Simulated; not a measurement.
# NiSnF6, PBE +U: a self-consistent calculation at fixed positions

Program: an electronic-structure code (development build), plane waves with its own PAW datasets. The cell is a slab in vacuum. It was generated, and needn't be a real material.

## Input

Lengths are in Å, energies in eV and positions fractional. Keys for the starting density, mixing and convergence are left out.

```yaml
crystal:
  lattice:
    - [5.248257, 0.0, 0.0]
    - [2.403147, -4.33683, 0.0]
    - [0.0, 0.0, 20.46857951]
  atoms:
    - { symbol: Ni, position: [0.483186, 0.419028, 0.43144449] }
    - { symbol: Sn, position: [0.794305, 0.691793, 0.52791551] }
    - { symbol: F, position: [0.258289, 0.910283, 0.41527064] }
    - { symbol: F, position: [0.052295, 0.945624, 0.54649079] }
    - { symbol: F, position: [0.063192, 0.369983, 0.48726661] }
    - { symbol: F, position: [0.645582, 0.903827, 0.42645131] }
    - { symbol: F, position: [0.586722, 0.485845, 0.52870857] }
    - { symbol: F, position: [0.468757, 0.105566, 0.58472937] }
kpoints:
  mp_grid: { grid: [4, 4, 1], shift: [0.5, 0.0, 0.0] }
magnetization:
  spin_polarized: true
scf:
  occupations: { method: fermi_dirac }
hamiltonian:
  pseudopotentials: { kind: paw }
  xc: pbe
  hubbard:
    projectors: all-electron-ortho-atomic
    sites: [{ species: Ni, l: d, u: 4.86, j: 0.46 }]
efield:
  axis: 3
  dipole_correction: true
basis:
  ecutwfc: 420
```

## Result

- Free energy: -16706.3596 eV per cell, -2088.2949 eV per atom (its zero depends on the PAW datasets)
- Energy extrapolated to zero smearing: -16706.3317 eV per cell
- Valence electrons: 74
- k-points at the start of the run: 8
- Spin: collinear
- Total spin moment of the cell: about 2.0 μB

Electrons near each atom are the smooth valence density's integral over a sphere (radii in Å: Ni 1.38, Sn 1.40, F 0.96). The spheres may overlap, only waves up to 11 Å⁻¹ are summed, and the values aren't ionic charges. The spin moments are the program's own, from other spheres that don't overlap.

| Atom | Electrons | Spin moment, μB |
|---|---|---|
| Ni 1 | 16.54 | 1.69 |
| Sn 2 | 12.90 | 0.00 |
| F 3 | 6.59 | 0.07 |
| F 4 | 6.57 | 0.00 |
| F 5 | 6.81 | 0.01 |
| F 6 | 6.62 | 0.03 |
| F 7 | 6.77 | 0.03 |
| F 8 | 6.56 | 0.00 |

Eigenvalues of the Hubbard occupation matrices (spin up; spin down):

- Ni 1 3d: 0.99 1.00 1.00 1.00 1.00; 0.07 0.16 1.00 1.00 1.00

Long-wave Fourier components of the smooth valence density, as the integral over the cell of the density times exp(-iG·r), in electrons:

| h k l | d, Å | Re | Im |
|---|---|---|---|
| 0 0 1 | 20.469 | -68.4 | -5.40 |
| 0 0 2 | 10.234 | 53.3 | 8.99 |
| 0 0 3 | 6.823 | -32.4 | -9.52 |
| 0 0 4 | 5.117 | 10.8 | 6.63 |
| 1 0 0 | 4.591 | -16.4 | 4.37 |
| 1 0 1 | 4.479 | 10.9 | 0.84 |
| 1 0 -1 | 4.479 | 16.8 | -10.6 |
| 1 1 0 | 4.388 | 0.15 | 1.88 |
| 0 1 0 | 4.337 | -5.50 | 2.26 |
| 1 1 1 | 4.291 | 0.75 | -6.62 |
| 1 1 -1 | 4.291 | -0.44 | 3.97 |
| 0 1 1 | 4.243 | 6.22 | 0.98 |
| 0 1 -1 | 4.243 | 6.54 | -5.62 |
| 1 0 2 | 4.189 | -1.60 | -4.31 |

This state isn't known to be the ground state.
